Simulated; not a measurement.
# Sr6Ag2Cl2Bi4, a composed functional: a self-consistent calculation at fixed positions

Program: an electronic-structure code (development build), plane waves with its own PAW datasets. The cell is a known structure type with other elements put in, at an estimated volume. It was generated, and needn't be a real material.

## Input

Lengths are in Å, energies in eV and positions fractional. Keys for the starting density, mixing and convergence are left out.

```yaml
crystal:
  lattice:
    - [8.184635, 0.0, 0.0]
    - [0.0, 4.215113, 0.0]
    - [-2.602566, 0.0, 11.113554]
  atoms:
    - { symbol: Sr, position: [0.04252, 0.25, 0.14656] }
    - { symbol: Sr, position: [0.95748, 0.75, 0.85344] }
    - { symbol: Ag, position: [0.05921, 0.25, 0.40581] }
    - { symbol: Ag, position: [0.94079, 0.75, 0.59419] }
    - { symbol: Sr, position: [0.6827, 0.25, 0.58521] }
    - { symbol: Sr, position: [0.3173, 0.75, 0.41479] }
    - { symbol: Sr, position: [0.1993, 0.25, 0.66085] }
    - { symbol: Sr, position: [0.8007, 0.75, 0.33915] }
    - { symbol: Cl, position: [0.59583, 0.25, 0.8966] }
    - { symbol: Cl, position: [0.40417, 0.75, 0.1034] }
    - { symbol: Bi, position: [0.53801, 0.25, 0.34548] }
    - { symbol: Bi, position: [0.46199, 0.75, 0.65452] }
    - { symbol: Bi, position: [0.18535, 0.25, 0.9271] }
    - { symbol: Bi, position: [0.81465, 0.75, 0.0729] }
kpoints:
  mp_grid: { grid: [3, 4, 2], shift: [0.0, 0.5, 0.5] }
magnetization:
  spin_polarized: false
scf:
  occupations: { method: fermi_dirac }
  lower_state_search: "off"
hamiltonian:
  pseudopotentials: { kind: paw }
  xc: { exchange: r2scan, correlation: pbe }
basis:
  ecutwfc: 500
```

## Result

- Free energy: -88337.4715 eV per cell, -6309.8194 eV per atom (its zero depends on the PAW datasets)
- Energy extrapolated to zero smearing: -88337.3247 eV per cell
- Valence electrons: 172
- k-points at the start of the run: 6
- Spin: not polarised

Electrons near each atom are the smooth valence density's integral over a sphere (radii in Å: Sr 1.40, Ag 1.40, Cl 1.28, Bi 1.40). The spheres may overlap, only waves up to 11 Å⁻¹ are summed, and the values aren't ionic charges.

| Atom | Electrons |
|---|---|
| Sr 1 | 8.27 |
| Sr 2 | 8.27 |
| Ag 3 | 18.24 |
| Ag 4 | 18.24 |
| Sr 5 | 8.30 |
| Sr 6 | 8.30 |
| Sr 7 | 8.24 |
| Sr 8 | 8.24 |
| Cl 9 | 6.13 |
| Cl 10 | 6.13 |
| Bi 11 | 13.20 |
| Bi 12 | 13.20 |
| Bi 13 | 13.06 |
| Bi 14 | 13.06 |

Long-wave Fourier components of the smooth valence density, as its integral over the cell times exp(-iG·r), in electrons:

| h k l | d, Å | Re | Im |
|---|---|---|---|
| 0 0 1 | 11.114 | -25.0 | 0.00 |
| 1 0 0 | 7.969 | 21.8 | 0.00 |
| 1 0 -1 | 7.314 | -5.22 | 0.00 |
| 1 0 1 | 5.873 | 7.04 | 0.00 |
| 0 0 2 | 5.557 | 18.5 | 0.00 |
| 1 0 -2 | 5.141 | 2.03 | 0.00 |
| 1 0 2 | 4.137 | 25.0 | 0.00 |
| 2 0 -1 | 4.056 | -18.8 | 0.00 |
| 2 0 0 | 3.985 | 22.5 | 0.00 |
| 0 1 1 | 3.941 | -11.8 | 0.00 |
| 0 1 -1 | 3.941 | 11.8 | 0.00 |
| 1 1 0 | 3.726 | -22.0 | 0.00 |
| 1 -1 0 | 3.726 | 22.0 | 0.00 |
| 0 0 3 | 3.704 | 26.4 | 0.00 |

This state isn't known to be the ground state.
